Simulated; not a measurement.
# Sr4Be2Zn6, a composed functional: a self-consistent calculation at fixed positions

Program: an electronic-structure code (development build), plane waves with its own PAW datasets. The cell is a known structure type with other elements put in, at an estimated volume. It was generated, and needn't be a real material.

## Input

Lengths are in Å, energies in eV and positions fractional. Keys for the starting density, mixing and convergence are left out.

```yaml
crystal:
  lattice:
    - [6.28814, 0.0, 0.0]
    - [-3.14407, 5.445694, 0.0]
    - [0.0, 0.0, 10.00985]
  atoms:
    - { symbol: Sr, position: [0.3333, 0.6667, 0.05962] }
    - { symbol: Sr, position: [0.6666, 0.3333, 0.55962] }
    - { symbol: Sr, position: [0.3333, 0.6667, 0.44038] }
    - { symbol: Sr, position: [0.6667, 0.3334, 0.94038] }
    - { symbol: Be, position: [0.0, 0.0, 0.0] }
    - { symbol: Be, position: [0.0, 0.0, 0.5] }
    - { symbol: Zn, position: [0.8336, 0.6672, 0.25] }
    - { symbol: Zn, position: [0.1664, 0.8336, 0.75] }
    - { symbol: Zn, position: [0.3328, 0.1664, 0.25] }
    - { symbol: Zn, position: [0.1664, 0.3328, 0.75] }
    - { symbol: Zn, position: [0.8336, 0.1664, 0.25] }
    - { symbol: Zn, position: [0.6672, 0.8336, 0.75] }
kpoints:
  mp_grid: { grid: [4, 4, 2], shift: [0.0, 0.0, 0.5] }
magnetization:
  spin_polarized: false
scf:
  occupations: { method: fermi_dirac }
  lower_state_search: "off"
hamiltonian:
  pseudopotentials: { kind: paw }
  xc:
    exchange: { pbe: { weight: 1.0, kappa: 0.749, mu: 0.2351 } }
    correlation: lda
basis:
  ecutwfc: 420
```

## Result

- Free energy: -34722.4189 eV per cell, -2893.5349 eV per atom (its zero depends on the PAW datasets)
- Energy extrapolated to zero smearing: -34722.2829 eV per cell
- Valence electrons: 116
- k-points at the start of the run: 10
- Spin: not polarised

Electrons near each atom are the smooth valence density's integral over a sphere (radii in Å: Sr 1.40, Be 1.31, Zn 1.40). The spheres may overlap, only waves up to 11 Å⁻¹ are summed, and the values aren't ionic charges.

| Atom | Electrons |
|---|---|
| Sr 1 | 8.00 |
| Sr 2 | 8.00 |
| Sr 3 | 8.00 |
| Sr 4 | 8.00 |
| Be 5 | 1.28 |
| Be 6 | 1.28 |
| Zn 7 | 11.01 |
| Zn 8 | 11.01 |
| Zn 9 | 11.01 |
| Zn 10 | 11.01 |
| Zn 11 | 11.01 |
| Zn 12 | 11.01 |

Long-wave Fourier components of the smooth valence density, as its integral over the cell times exp(-iG·r), in electrons:

| h k l | d, Å | Re | Im |
|---|---|---|---|
| 1 0 0 | 5.446 | -1.25 | 0.00 |
| 0 1 0 | 5.446 | -1.25 | 0.00 |
| 1 -1 0 | 5.446 | -1.25 | 0.00 |
| 0 0 2 | 5.005 | -39.0 | 0.00 |
| 0 1 1 | 4.784 | -9.04 | 0.00 |
| 0 1 -1 | 4.784 | 9.04 | 0.00 |
| 1 0 1 | 4.784 | 9.04 | 0.00 |
| 1 0 -1 | 4.784 | -9.04 | 0.00 |
| 1 -1 1 | 4.784 | -9.04 | 0.00 |
| 1 -1 -1 | 4.784 | 9.04 | 0.00 |
| 1 0 2 | 3.685 | -15.9 | 0.00 |
| 1 0 -2 | 3.685 | -15.9 | 0.00 |
| 0 1 2 | 3.685 | -15.9 | 0.00 |
| 0 1 -2 | 3.685 | -15.9 | 0.00 |

This state isn't known to be the ground state.
